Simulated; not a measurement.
# ZnFe3Te6Ag2, PBE: a self-consistent calculation at fixed positions

Program: an electronic-structure code (development build), plane waves with its own PAW datasets. The cell is a crystal's, with a point defect. It was generated, and needn't be a real material.

## Input

Lengths are in Å, energies in eV and positions fractional. Keys for the starting density, mixing and convergence are left out.

```yaml
crystal:
  lattice:
    - [3.76343, 6.673883, -0.073954]
    - [-3.7976, 6.693611, -0.07885]
    - [0.003665, -0.06605, 5.861013]
  atoms:
    - { symbol: Zn, position: [0.995853, 0.994883, 0.990514] }
    - { symbol: Fe, position: [0.472948, 0.512964, 0.518226] }
    - { symbol: Fe, position: [0.013489, 0.496623, 0.504923] }
    - { symbol: Fe, position: [0.479967, 0.015464, 0.490385] }
    - { symbol: Te, position: [0.179967, 0.674283, 0.758936] }
    - { symbol: Te, position: [0.16296, 0.177595, 0.752546] }
    - { symbol: Te, position: [0.666469, 0.178849, 0.744531] }
    - { symbol: Te, position: [0.802632, 0.357613, 0.23882] }
    - { symbol: Te, position: [0.330243, 0.837063, 0.254838] }
    - { symbol: Te, position: [0.816971, 0.844957, 0.248709] }
    - { symbol: Ag, position: [0.318019, 0.342109, 0.250223] }
    - { symbol: Ag, position: [0.650113, 0.677999, 0.763738] }
kpoints:
  mp_grid: { grid: [3, 3, 3], shift: [0.0, 0.0, 0.5] }
magnetization:
  spin_polarized: false
scf:
  occupations: { method: gaussian, width: 0.1701 }
  lower_state_search: "off"
hamiltonian:
  pseudopotentials: { kind: paw }
  xc: pbe
basis:
  ecutwfc: 420
```

## Result

- Free energy: -73816.2824 eV per cell, -6151.3569 eV per atom (its zero depends on the PAW datasets)
- Energy extrapolated to zero smearing: -73816.1454 eV per cell
- Valence electrons: 194
- k-points at the start of the run: 14
- Spin: not polarised

Electrons near each atom are the smooth valence density's integral over a sphere (radii in Å: Zn 1.40, Fe 1.40, Te 1.40, Ag 1.40). The spheres may overlap, only waves up to 11 Å⁻¹ are summed, and the values aren't ionic charges.

| Atom | Electrons |
|---|---|
| Zn 1 | 11.50 |
| Fe 2 | 15.69 |
| Fe 3 | 15.46 |
| Fe 4 | 15.56 |
| Te 5 | 14.16 |
| Te 6 | 14.06 |
| Te 7 | 14.07 |
| Te 8 | 13.98 |
| Te 9 | 14.07 |
| Te 10 | 14.03 |
| Ag 11 | 17.98 |
| Ag 12 | 17.88 |

Long-wave Fourier components of the smooth valence density, as its integral over the cell times exp(-iG·r), in electrons:

| h k l | d, Å | Re | Im |
|---|---|---|---|
| 1 1 0 | 6.682 | -5.32 | 0.60 |
| 0 1 0 | 6.595 | -8.70 | 0.74 |
| 1 0 0 | 6.566 | -11.2 | -5.79 |
| 0 0 1 | 5.860 | -30.1 | 1.80 |
| 1 1 -1 | 4.456 | 16.5 | -7.72 |
| 0 1 -1 | 4.407 | 26.8 | 2.96 |
| 1 0 -1 | 4.394 | 27.1 | 6.59 |
| 1 1 1 | 4.357 | 29.7 | 2.53 |
| 0 1 1 | 4.354 | 16.5 | 0.97 |
| 1 0 1 | 4.350 | 19.6 | 6.54 |
| 1 2 0 | 3.847 | 3.44 | 3.37 |
| 2 1 0 | 3.830 | 3.00 | 5.03 |
| 1 -1 0 | 3.780 | 3.44 | 4.65 |
| 2 2 0 | 3.341 | 6.82 | 2.86 |

This state isn't known to be the ground state.
